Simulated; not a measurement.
# Bi3FeS7, r2SCAN: a self-consistent calculation at fixed positions

Program: an electronic-structure code (development build), plane waves with its own PAW datasets. The cell is a crystal's, with a point defect. It was generated, and needn't be a real material.

## Input

Lengths are in Å, energies in eV and positions fractional. Keys for the starting density, mixing and convergence are left out.

```yaml
crystal:
  lattice:
    - [0.076964, 3.916678, 0.000186]
    - [6.32283, -1.834574, 0.066776]
    - [2.806827, 0.056408, -11.611917]
  atoms:
    - { symbol: Bi, position: [0.178586, 0.266457, 0.057576] }
    - { symbol: Bi, position: [0.253486, 0.625458, 0.323082] }
    - { symbol: Bi, position: [0.643142, 0.365711, 0.671915] }
    - { symbol: Fe, position: [0.977257, 0.995203, 0.486935] }
    - { symbol: S, position: [0.959277, 0.9068, 0.312757] }
    - { symbol: S, position: [0.029738, 0.0825, 0.706932] }
    - { symbol: S, position: [0.225185, 0.496763, 0.852938] }
    - { symbol: S, position: [0.732911, 0.498098, 0.144023] }
    - { symbol: S, position: [0.297902, 0.699709, 0.534738] }
    - { symbol: S, position: [0.707518, 0.282419, 0.44859] }
    - { symbol: S, position: [0.518474, 0.030044, 0.991634] }
kpoints:
  mp_grid: { grid: [5, 3, 2], shift: [0.0, 0.0, 0.5] }
magnetization:
  spin_polarized: false
scf:
  occupations: { method: fermi_dirac }
  lower_state_search: "off"
hamiltonian:
  pseudopotentials: { kind: paw }
  xc: r2scan
total_charge: 1
basis:
  ecutwfc: 500
```

## Result

- Free energy: -48064.1357 eV per cell, -4369.4669 eV per atom (its zero depends on the PAW datasets)
- Energy extrapolated to zero smearing: -48063.9345 eV per cell
- Valence electrons: 102
- k-points at the start of the run: 15
- Spin: not polarised

Electrons near each atom are the smooth valence density's integral over a sphere (radii in Å: Bi 1.40, Fe 1.40, S 1.32). The spheres may overlap, only waves up to 11 Å⁻¹ are summed, and the values aren't ionic charges.

| Atom | Electrons |
|---|---|
| Bi 1 | 12.64 |
| Bi 2 | 12.67 |
| Bi 3 | 12.56 |
| Fe 4 | 15.21 |
| S 5 | 5.36 |
| S 6 | 5.14 |
| S 7 | 5.02 |
| S 8 | 5.08 |
| S 9 | 5.17 |
| S 10 | 5.17 |
| S 11 | 5.04 |

Long-wave Fourier components of the smooth valence density, as its integral over the cell times exp(-iG·r), in electrons:

| h k l | d, Å | Re | Im |
|---|---|---|---|
| 0 0 1 | 11.641 | -17.2 | -6.42 |
| 0 1 0 | 6.196 | -2.91 | -13.3 |
| 0 1 1 | 6.063 | 4.62 | -12.4 |
| 0 0 2 | 5.820 | 12.2 | -3.78 |
| 0 1 -1 | 5.021 | -22.0 | -12.1 |
| 0 1 2 | 4.816 | 1.23 | -4.19 |
| 0 0 3 | 3.880 | 9.40 | -12.3 |
| 0 1 -2 | 3.834 | 35.1 | -10.7 |
| 1 0 0 | 3.774 | 12.1 | -8.07 |
| 1 -1 0 | 3.693 | 9.42 | 3.98 |
| 0 1 3 | 3.681 | -26.1 | -9.13 |
| 1 0 1 | 3.665 | -18.4 | -15.1 |
| 1 -1 -1 | 3.589 | -8.83 | 3.45 |
| 1 0 -1 | 3.520 | -0.25 | -1.96 |

This state isn't known to be the ground state.
